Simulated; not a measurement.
# Ag5O6Pb2F, r2SCAN: a self-consistent calculation at fixed positions

Program: an electronic-structure code (development build), plane waves with its own PAW datasets. The cell is a crystal's, with a point defect. It was generated, and needn't be a real material.

## Input

Lengths are in Å, energies in eV and positions fractional. Keys for the starting density, mixing and convergence are left out.

```yaml
crystal:
  lattice:
    - [6.096844, -0.006385, -0.018174]
    - [-3.053952, 5.306782, 0.000786]
    - [-0.019638, -0.010357, 6.613852]
  atoms:
    - { symbol: Ag, position: [0.50788, 0.999558, 0.991641] }
    - { symbol: Ag, position: [0.996771, 0.495501, 0.995763] }
    - { symbol: Ag, position: [0.500596, 0.501774, 0.998855] }
    - { symbol: O, position: [0.36722, 0.995475, 0.684604] }
    - { symbol: O, position: [0.007034, 0.372726, 0.686213] }
    - { symbol: O, position: [0.621188, 0.621098, 0.693975] }
    - { symbol: O, position: [0.006364, 0.625854, 0.312316] }
    - { symbol: O, position: [0.626791, 0.993998, 0.317111] }
    - { symbol: O, position: [0.37487, 0.372211, 0.309755] }
    - { symbol: Ag, position: [0.009223, 0.00194, 0.245108] }
    - { symbol: Ag, position: [0.980105, 0.982571, 0.75504] }
    - { symbol: Pb, position: [0.667524, 0.331088, 0.504202] }
    - { symbol: Pb, position: [0.331548, 0.66208, 0.500897] }
    - { symbol: F, position: [0.840352, 0.081736, 0.507012] }
kpoints:
  mp_grid: { grid: [4, 4, 3], shift: [0.5, 0.0, 0.0] }
magnetization:
  spin_polarized: false
scf:
  occupations: { method: gaussian, width: 0.2587 }
  lower_state_search: "off"
hamiltonian:
  pseudopotentials: { kind: paw }
  xc: r2scan
basis:
  ecutwfc: 500
```

## Result

- Free energy: -66068.8249 eV per cell, -4719.2018 eV per atom (its zero depends on the PAW datasets)
- Energy extrapolated to zero smearing: -66068.7631 eV per cell
- Valence electrons: 166
- k-points at the start of the run: 24
- Spin: not polarised

Electrons near each atom are the smooth valence density's integral over a sphere (radii in Å: Ag 1.40, O 0.95, Pb 1.40, F 0.96). The spheres may overlap, only waves up to 11 Å⁻¹ are summed, and the values aren't ionic charges.

| Atom | Electrons |
|---|---|
| Ag 1 | 17.95 |
| Ag 2 | 17.97 |
| Ag 3 | 17.99 |
| O 4 | 5.57 |
| O 5 | 5.59 |
| O 6 | 5.60 |
| O 7 | 5.56 |
| O 8 | 5.58 |
| O 9 | 5.57 |
| Ag 10 | 17.95 |
| Ag 11 | 18.01 |
| Pb 12 | 11.94 |
| Pb 13 | 11.95 |
| F 14 | 6.81 |

Long-wave Fourier components of the smooth valence density, as its integral over the cell times exp(-iG·r), in electrons:

| h k l | d, Å | Re | Im |
|---|---|---|---|
| 0 0 1 | 6.614 | 9.36 | 2.23 |
| 0 1 0 | 5.304 | 6.31 | -1.85 |
| 1 -1 0 | 5.291 | 1.68 | 7.55 |
| 1 0 0 | 5.281 | 4.57 | 6.92 |
| 0 1 -1 | 4.144 | -6.98 | 2.87 |
| 1 0 -1 | 4.140 | -3.31 | -2.97 |
| 1 -1 -1 | 4.139 | -1.77 | -4.43 |
| 0 1 1 | 4.131 | -9.92 | 3.28 |
| 1 -1 1 | 4.124 | -3.95 | -6.39 |
| 1 0 1 | 4.113 | -9.47 | -4.27 |
| 0 0 2 | 3.307 | 15.3 | 1.44 |
| 1 -2 0 | 3.061 | 12.9 | 3.09 |
| 1 1 0 | 3.056 | 20.0 | 4.67 |
| 2 -1 0 | 3.048 | 9.94 | 2.47 |

This state isn't known to be the ground state.
